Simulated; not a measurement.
# O8Cu2P2, a composed functional: a self-consistent calculation at fixed positions

Program: an electronic-structure code (development build), plane waves with its own PAW datasets. The cell is a known structure type with other elements put in, at an estimated volume. It was generated, and needn't be a real material.

## Input

Lengths are in Å, energies in eV and positions fractional. Keys for the starting density, mixing and convergence are left out.

```yaml
crystal:
  lattice:
    - [2.6202379, 3.8934942, 0.0]
    - [2.6202379, -3.8934942, 0.0]
    - [0.0, 0.0, -6.29536187]
  atoms:
    - { symbol: O, position: [0.2449, 0.7551, 0.9511] }
    - { symbol: O, position: [0.7551, 0.2449, 0.4511] }
    - { symbol: O, position: [0.7551, 0.2449, 0.0489] }
    - { symbol: O, position: [0.2449, 0.7551, 0.5489] }
    - { symbol: Cu, position: [0.0, 0.0, 0.0] }
    - { symbol: Cu, position: [0.0, 0.0, 0.5] }
    - { symbol: O, position: [0.7118, 0.7756, 0.75] }
    - { symbol: O, position: [0.2882, 0.2244, 0.25] }
    - { symbol: O, position: [0.7756, 0.7118, 0.25] }
    - { symbol: O, position: [0.2244, 0.2882, 0.75] }
    - { symbol: P, position: [0.351, 0.649, 0.75] }
    - { symbol: P, position: [0.649, 0.351, 0.25] }
kpoints:
  mp_grid: { grid: [4, 4, 3], shift: [0.0, 0.0, 0.0] }
magnetization:
  spin_polarized: false
scf:
  occupations: { method: fermi_dirac }
  lower_state_search: "off"
hamiltonian:
  pseudopotentials: { kind: paw }
  xc:
    exchange: { pbe: { weight: 1.0, kappa: 0.904, mu: 0.234 } }
    correlation: { pbe: { weight: 1.0, beta: 0.0751 } }
basis:
  ecutwfc: 420
```

## Result

- Free energy: -19322.0116 eV per cell, -1610.1676 eV per atom (its zero depends on the PAW datasets)
- Energy extrapolated to zero smearing: -19321.8795 eV per cell
- Valence electrons: 96
- k-points at the start of the run: 14
- Spin: not polarised

Electrons near each atom are the smooth valence density's integral over a sphere (radii in Å: O 0.95, Cu 1.40, P 1.39). The spheres may overlap, only waves up to 11 Å⁻¹ are summed, and the values aren't ionic charges.

| Atom | Electrons |
|---|---|
| O 1 | 5.87 |
| O 2 | 5.87 |
| O 3 | 5.87 |
| O 4 | 5.87 |
| Cu 5 | 18.88 |
| Cu 6 | 18.88 |
| O 7 | 5.83 |
| O 8 | 5.83 |
| O 9 | 5.83 |
| O 10 | 5.83 |
| P 11 | 9.73 |
| P 12 | 9.73 |

Long-wave Fourier components of the smooth valence density, as its integral over the cell times exp(-iG·r), in electrons:

| h k l | d, Å | Re | Im |
|---|---|---|---|
| 0 1 0 | 4.348 | 29.1 | 0.00 |
| 1 0 0 | 4.348 | 29.1 | 0.00 |
| 1 -1 0 | 3.893 | 28.3 | 0.00 |
| 0 1 1 | 3.577 | -9.41 | 0.00 |
| 0 1 -1 | 3.577 | 9.41 | 0.00 |
| 1 0 1 | 3.577 | 9.41 | 0.00 |
| 1 0 -1 | 3.577 | -9.41 | 0.00 |
| 1 -1 1 | 3.311 | -10.4 | 0.00 |
| 1 -1 -1 | 3.311 | 10.4 | 0.00 |
| 0 0 2 | 3.148 | 22.5 | 0.00 |
| 1 1 0 | 2.620 | 29.1 | 0.00 |
| 0 1 2 | 2.550 | 28.8 | 0.00 |
| 0 1 -2 | 2.550 | 28.8 | 0.00 |
| 1 0 2 | 2.550 | 28.8 | 0.00 |

This state isn't known to be the ground state.
